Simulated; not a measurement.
# Co2F4, r2SCAN: a self-consistent calculation at fixed positions

Program: an electronic-structure code (development build), plane waves with its own PAW datasets. The cell is strained, with displaced atoms. It was generated, and needn't be a real material.

## Input

Lengths are in Å, energies in eV and positions fractional. Keys for the starting density, mixing and convergence are left out.

```yaml
crystal:
  lattice:
    - [4.82364, 0.157838, -0.042102]
    - [0.157838, 4.772165, -0.061868]
    - [-0.028506, -0.04189, 3.333392]
  atoms:
    - { symbol: Co, position: [0.002141, 0.004985, 0.993378], spin: 3.0 }
    - { symbol: Co, position: [0.543559, 0.512207, 0.536281], spin: -3.0 }
    - { symbol: F, position: [0.33416, 0.313756, 0.011748] }
    - { symbol: F, position: [0.206305, 0.813074, 0.477236] }
    - { symbol: F, position: [0.713411, 0.737091, 0.970712] }
    - { symbol: F, position: [0.799959, 0.232446, 0.472028] }
kpoints:
  mp_grid: { grid: [4, 4, 5], shift: [0.5, 0.5, 0.5] }
magnetization:
  spin_polarized: true
scf:
  occupations: { method: fermi_dirac }
hamiltonian:
  pseudopotentials: { kind: paw }
  xc: r2scan
basis:
  ecutwfc: 500
```

## Result

- Free energy: -13503.1327 eV per cell, -2250.5221 eV per atom (its zero depends on the PAW datasets)
- Energy extrapolated to zero smearing: -13503.1321 eV per cell
- Valence electrons: 62
- k-points at the start of the run: 40
- Spin: collinear
- Total spin moment of the cell: about 0.0 μB

Electrons near each atom are the smooth valence density's integral over a sphere (radii in Å: Co 1.39, F 0.96). The spheres may overlap, only waves up to 11 Å⁻¹ are summed, and the values aren't ionic charges. The spin moments are the program's own, from other spheres that don't overlap.

| Atom | Electrons | Spin moment, μB |
|---|---|---|
| Co 1 | 16.05 | 2.57 |
| Co 2 | 16.54 | -2.43 |
| F 3 | 6.70 | -0.03 |
| F 4 | 6.74 | 0.04 |
| F 5 | 6.75 | -0.01 |
| F 6 | 6.80 | -0.02 |

Long-wave Fourier components of the smooth valence density, as the integral over the cell of the density times exp(-iG·r), in electrons:

| h k l | d, Å | Re | Im |
|---|---|---|---|
| 1 0 0 | 4.815 | -0.49 | 4.32 |
| 0 1 0 | 4.763 | 0.17 | 0.67 |
| 1 1 0 | 3.503 | 28.0 | -4.06 |
| 0 0 1 | 3.332 | 0.36 | 2.27 |
| 1 -1 0 | 3.281 | 27.2 | -3.42 |
| 0 1 -1 | 2.763 | 20.1 | 1.92 |
| 1 0 -1 | 2.761 | 18.0 | -0.09 |
| 1 0 1 | 2.720 | 14.2 | -5.28 |
| 0 1 1 | 2.699 | 16.5 | -3.06 |
| 1 1 -1 | 2.451 | -17.0 | 6.51 |
| 2 0 0 | 2.408 | 5.93 | -3.71 |
| 0 2 0 | 2.382 | 5.93 | 2.60 |
| 1 1 1 | 2.379 | -14.3 | 7.74 |
| 1 -1 1 | 2.345 | 17.6 | 8.00 |

This state isn't known to be the ground state.
